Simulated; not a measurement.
# Cr3Ti2, r2SCAN +U with spin-orbit coupling: a self-consistent calculation at fixed positions

Program: an electronic-structure code (development build), plane waves with its own PAW datasets. The cell is a known structure type with other elements put in, at an estimated volume. It was generated, and needn't be a real material.

## Input

Lengths are in Å, energies in eV and positions fractional. Keys for the starting density, mixing and convergence are left out.

```yaml
crystal:
  lattice:
    - [6.919586, 0.0, 0.0]
    - [0.0, 5.739911, 0.0]
    - [0.0, 0.0, 4.665879]
  atoms:
    - { symbol: Cr, position: [0.5, 0.0, 0.0], spin: 3, spin_axis: [0.0, 0.0, 1.0] }
    - { symbol: Ti, position: [0.5, 0.5, 0.5], spin: -1, spin_axis: [0.0, 0.0, 1.0] }
    - { symbol: Cr, position: [0.0, 0.0, 0.5], spin: 3, spin_axis: [0.0, 0.0, 1.0] }
    - { symbol: Ti, position: [0.5, 0.0, 0.5], spin: -1, spin_axis: [0.0, 0.0, 1.0] }
    - { symbol: Cr, position: [0.0, 0.0, 0.0], spin: 3, spin_axis: [0.0, 0.0, 1.0] }
kpoints:
  mp_grid: { grid: [3, 3, 4], shift: [0.5, 0.5, 0.0] }
magnetization:
  noncollinear: true
  spin_orbit: true
scf:
  occupations: { method: gaussian, width: 0.1821 }
hamiltonian:
  pseudopotentials: { kind: paw_fr }
  xc: r2scan
  hubbard:
    projectors: all-electron-ortho-atomic
    sites:
      - { species: Cr, l: d, u_eff: 1.98 }
      - { species: Ti, l: d, u_eff: 2.2 }
basis:
  ecutwfc: 500
```

## Result

- Free energy: -15137.8172 eV per cell, -3027.5634 eV per atom (its zero depends on the PAW datasets)
- Energy extrapolated to zero smearing: -15137.7949 eV per cell
- Valence electrons: 66
- k-points at the start of the run: 12
- Spin: spinor wavefunctions
- Total spin moment of the cell: about (0.0, 0.0, -0.9) μB

Electrons near each atom are the smooth valence density's integral over a sphere (radii in Å: Cr 1.40, Ti 1.40). The spheres may overlap, only waves up to 11 Å⁻¹ are summed, and the values aren't ionic charges. The spin moments are the program's own, under a smooth weight round each atom that overlaps its neighbours', so an atom can show some of a neighbour's spin and they needn't add up to the total.

| Atom | Electrons | Spin moment (x, y, z), μB |
|---|---|---|
| Cr 1 | 13.10 | 0.00, 0.00, 3.53 |
| Ti 2 | 10.46 | 0.00, 0.00, -1.88 |
| Cr 3 | 13.09 | 0.00, 0.00, -3.66 |
| Ti 4 | 10.91 | 0.00, 0.00, -1.51 |
| Cr 5 | 13.05 | 0.00, 0.00, 3.65 |

Eigenvalues of the Hubbard occupation matrices (spin and orbital together):

- Cr 1 3d: 0.01 0.02 0.06 0.12 0.14 0.91 0.93 0.94 0.96 0.98
- Ti 2 3d: 0.01 0.01 0.01 0.01 0.01 0.02 0.10 0.52 0.92 0.98
- Cr 3 3d: 0.01 0.01 0.04 0.06 0.09 0.94 0.95 0.96 0.98 0.98
- Ti 4 3d: 0.01 0.01 0.08 0.08 0.10 0.10 0.12 0.66 0.84 0.89
- Cr 5 3d: 0.01 0.01 0.05 0.07 0.08 0.93 0.95 0.96 0.98 0.99

Long-wave Fourier components of the smooth valence density, as its integral over the cell times exp(-iG·r), in electrons:

| h k l | d, Å | Re | Im |
|---|---|---|---|
| 1 0 0 | 6.920 | -8.55 | 0.00 |
| 0 1 0 | 5.740 | 37.2 | 0.00 |
| 0 0 1 | 4.666 | -7.08 | 0.00 |
| 1 1 0 | 4.418 | 11.3 | 0.00 |
| 1 -1 0 | 4.418 | 11.3 | 0.00 |
| 1 0 1 | 3.869 | 6.35 | 0.00 |
| 1 0 -1 | 3.869 | 6.35 | 0.00 |
| 0 1 1 | 3.621 | 10.4 | 0.00 |
| 0 1 -1 | 3.621 | 10.4 | 0.00 |
| 2 0 0 | 3.460 | 46.9 | 0.00 |
| 1 1 1 | 3.208 | -9.79 | 0.00 |
| 1 1 -1 | 3.208 | -9.79 | 0.00 |
| 1 -1 1 | 3.208 | -9.79 | 0.00 |
| 1 -1 -1 | 3.208 | -9.79 | 0.00 |

This state isn't known to be the ground state.
